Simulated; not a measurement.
# K2TeBr6, r2SCAN: a self-consistent calculation at fixed positions

Program: an electronic-structure code (development build), plane waves with its own PAW datasets. The cell is strained, with displaced atoms. It was generated, and needn't be a real material.

## Input

Lengths are in Å, energies in eV and positions fractional. Keys for the starting density, mixing and convergence are left out.

```yaml
crystal:
  lattice:
    - [0.033571, 5.433397, 5.559014]
    - [5.351, 0.120195, 5.47239]
    - [5.407666, 5.403439, 0.063529]
  atoms:
    - { symbol: K, position: [0.281812, 0.24383, 0.236927] }
    - { symbol: K, position: [0.733387, 0.79063, 0.751406] }
    - { symbol: Te, position: [0.032596, 0.013439, 0.978007] }
    - { symbol: Br, position: [0.750835, 0.284599, 0.21153] }
    - { symbol: Br, position: [0.284289, 0.688055, 0.250336] }
    - { symbol: Br, position: [0.274231, 0.791892, 0.707461] }
    - { symbol: Br, position: [0.690895, 0.244279, 0.771244] }
    - { symbol: Br, position: [0.237847, 0.257772, 0.747702] }
    - { symbol: Br, position: [0.756363, 0.766613, 0.232984] }
kpoints:
  mp_grid: { grid: [3, 3, 3], shift: [0.0, 0.0, 0.0] }
magnetization:
  spin_polarized: false
scf:
  occupations: { method: fermi_dirac }
  lower_state_search: "off"
hamiltonian:
  pseudopotentials: { kind: paw }
  xc: r2scan
basis:
  ecutwfc: 500
```

## Result

- Free energy: -26846.4140 eV per cell, -2982.9349 eV per atom (its zero depends on the PAW datasets)
- Energy extrapolated to zero smearing: -26846.4137 eV per cell
- Valence electrons: 76
- k-points at the start of the run: 14
- Spin: not polarised

Electrons near each atom are the smooth valence density's integral over a sphere (radii in Å: K 1.40, Te 1.40, Br 1.40). The spheres may overlap, only waves up to 11 Å⁻¹ are summed, and the values aren't ionic charges.

| Atom | Electrons |
|---|---|
| K 1 | 7.78 |
| K 2 | 7.77 |
| Te 3 | 13.81 |
| Br 4 | 6.06 |
| Br 5 | 6.02 |
| Br 6 | 6.07 |
| Br 7 | 6.02 |
| Br 8 | 6.14 |
| Br 9 | 6.06 |

Long-wave Fourier components of the smooth valence density, as its integral over the cell times exp(-iG·r), in electrons:

| h k l | d, Å | Re | Im |
|---|---|---|---|
| 1 1 1 | 6.320 | 13.7 | -1.93 |
| 1 0 0 | 6.266 | 7.51 | -2.57 |
| 0 0 1 | 6.223 | 15.3 | 1.71 |
| 0 1 0 | 6.135 | 14.2 | -1.81 |
| 1 1 0 | 5.482 | 8.16 | -1.12 |
| 0 1 1 | 5.362 | 9.30 | 2.88 |
| 1 0 1 | 5.356 | 9.45 | 1.88 |
| 2 1 1 | 3.885 | 14.5 | -9.62 |
| 1 0 -1 | 3.842 | 13.7 | -0.51 |
| 1 2 1 | 3.825 | 13.6 | 1.23 |
| 1 1 2 | 3.822 | 14.9 | -3.48 |
| 0 1 -1 | 3.779 | 13.6 | -9.07 |
| 1 -1 0 | 3.758 | 14.9 | -0.22 |
| 2 2 1 | 3.319 | 8.60 | -5.31 |

This state isn't known to be the ground state.
